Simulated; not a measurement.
# Ge4Pt4Ba4, a composed functional: a self-consistent calculation at fixed positions

Program: an electronic-structure code (development build), plane waves with its own PAW datasets. The cell is a crystal's, with a point defect. It was generated, and needn't be a real material.

## Input

Lengths are in Å, energies in eV and positions fractional. Keys for the starting density, mixing and convergence are left out.

```yaml
crystal:
  lattice:
    - [6.747343, 0.069109, -0.035512]
    - [0.069109, 6.922647, -0.13641]
    - [-0.035512, -0.13641, 6.814087]
  atoms:
    - { symbol: Ge, position: [0.856855, 0.835505, 0.847256] }
    - { symbol: Pt, position: [0.667445, 0.160568, 0.354398] }
    - { symbol: Ge, position: [0.357049, 0.649759, 0.147911] }
    - { symbol: Ge, position: [0.159639, 0.339706, 0.661652] }
    - { symbol: Ba, position: [0.146599, 0.137874, 0.134977] }
    - { symbol: Ba, position: [0.359405, 0.865569, 0.628638] }
    - { symbol: Ba, position: [0.633601, 0.362311, 0.855386] }
    - { symbol: Ba, position: [0.856966, 0.636199, 0.364043] }
    - { symbol: Pt, position: [0.41822, 0.411095, 0.406968] }
    - { symbol: Pt, position: [0.076563, 0.601744, 0.917373] }
    - { symbol: Ge, position: [0.909138, 0.089142, 0.601669] }
    - { symbol: Pt, position: [0.574607, 0.91628, 0.08971] }
kpoints:
  mp_grid: { grid: [3, 3, 3], shift: [0.5, 0.0, 0.5] }
magnetization:
  spin_polarized: false
scf:
  occupations: { method: fermi_dirac }
  lower_state_search: "off"
hamiltonian:
  pseudopotentials: { kind: paw }
  xc: { exchange: { b88: 0.46, slater: 0.54 }, correlation: pbesol }
basis:
  ecutwfc: 420
```

## Result

- Free energy: -89792.4141 eV per cell, -7482.7012 eV per atom (its zero depends on the PAW datasets)
- Energy extrapolated to zero smearing: -89792.3145 eV per cell
- Valence electrons: 168
- k-points at the start of the run: 14
- Spin: not polarised

Electrons near each atom are the smooth valence density's integral over a sphere (radii in Å: Ge 1.40, Pt 1.40, Ba 1.40). The spheres may overlap, only waves up to 11 Å⁻¹ are summed, and the values aren't ionic charges.

| Atom | Electrons |
|---|---|
| Ge 1 | 13.26 |
| Pt 2 | 17.15 |
| Ge 3 | 13.12 |
| Ge 4 | 13.02 |
| Ba 5 | 7.37 |
| Ba 6 | 7.36 |
| Ba 7 | 7.37 |
| Ba 8 | 7.37 |
| Pt 9 | 17.11 |
| Pt 10 | 17.16 |
| Ge 11 | 13.17 |
| Pt 12 | 17.05 |

Long-wave Fourier components of the smooth valence density, as its integral over the cell times exp(-iG·r), in electrons:

| h k l | d, Å | Re | Im |
|---|---|---|---|
| 0 1 0 | 6.918 | -1.03 | -0.96 |
| 0 0 1 | 6.810 | 1.80 | -3.61 |
| 1 0 0 | 6.746 | -5.18 | 1.75 |
| 0 1 -1 | 4.952 | 3.35 | 38.7 |
| 1 1 0 | 4.878 | 0.17 | 36.7 |
| 1 0 -1 | 4.816 | 1.41 | -40.2 |
| 1 -1 0 | 4.782 | -3.47 | 28.4 |
| 1 0 1 | 4.769 | 6.25 | 35.3 |
| 0 1 1 | 4.760 | -1.81 | 36.5 |
| 1 1 -1 | 4.033 | -19.3 | 8.59 |
| 1 -1 1 | 3.952 | -13.9 | 9.99 |
| 1 1 1 | 3.902 | -18.7 | -11.1 |
| 1 -1 -1 | 3.877 | -18.9 | -9.89 |
| 0 2 0 | 3.459 | -0.91 | -1.86 |

This state isn't known to be the ground state.
